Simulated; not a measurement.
# Pd2YbSi2, r2SCAN: a self-consistent calculation at fixed positions

Program: an electronic-structure code (development build), plane waves with its own PAW datasets. The cell is a known structure type with other elements put in, at an estimated volume. It was generated, and needn't be a real material.

## Input

Lengths are in Å, energies in eV and positions fractional. Keys for the starting density, mixing and convergence are left out.

```yaml
crystal:
  lattice:
    - [0.0, 4.196122, 0.0]
    - [4.196122, 0.0, 0.0]
    - [2.098061, 2.098061, -4.918477]
  atoms:
    - { symbol: Pd, position: [0.75, 0.25, 0.5] }
    - { symbol: Pd, position: [0.25, 0.75, 0.5] }
    - { symbol: Yb, position: [0.0, 0.0, 0.0] }
    - { symbol: Si, position: [0.375, 0.375, 0.25] }
    - { symbol: Si, position: [0.625, 0.625, 0.75] }
kpoints:
  mp_grid: { grid: [5, 5, 4], shift: [0.5, 0.5, 0.5] }
magnetization:
  spin_polarized: false
scf:
  occupations: { method: fermi_dirac }
  lower_state_search: standard
hamiltonian:
  pseudopotentials: { kind: paw }
  xc: r2scan
basis:
  ecutwfc: 500
```

## Result

- Free energy: -29059.9252 eV per cell, -5811.9850 eV per atom (its zero depends on the PAW datasets)
- Energy extrapolated to zero smearing: -29059.8389 eV per cell
- Valence electrons: 68
- k-points at the start of the run: 30
- Spin: not polarised

Electrons near each atom are the smooth valence density's integral over a sphere (radii in Å: Pd 1.40, Yb 1.40, Si 1.40). The spheres may overlap, only waves up to 11 Å⁻¹ are summed, and the values aren't ionic charges.

| Atom | Electrons |
|---|---|
| Pd 1 | 17.60 |
| Pd 2 | 17.60 |
| Yb 3 | 21.97 |
| Si 4 | 3.66 |
| Si 5 | 3.66 |

Long-wave Fourier components of the smooth valence density, as its integral over the cell times exp(-iG·r), in electrons:

| h k l | d, Å | Re | Im |
|---|---|---|---|
| 0 0 1 | 4.918 | -9.98 | 0.00 |
| 0 1 0 | 3.860 | 16.0 | 0.00 |
| 0 1 1 | 3.860 | 16.0 | 0.00 |
| 1 0 0 | 3.860 | 16.0 | 0.00 |
| 1 0 1 | 3.860 | 16.0 | 0.00 |
| 1 1 1 | 2.967 | -4.79 | 0.00 |
| 1 -1 0 | 2.967 | -4.79 | 0.00 |
| 0 1 2 | 2.584 | 15.7 | 0.00 |
| 0 1 -1 | 2.584 | 15.7 | 0.00 |
| 1 0 2 | 2.584 | 15.7 | 0.00 |
| 1 0 -1 | 2.584 | 15.7 | 0.00 |
| 1 1 0 | 2.541 | 34.7 | 0.00 |
| 1 1 2 | 2.541 | 34.7 | 0.00 |
| 1 -1 1 | 2.541 | 34.7 | 0.00 |

This state isn't known to be the ground state.
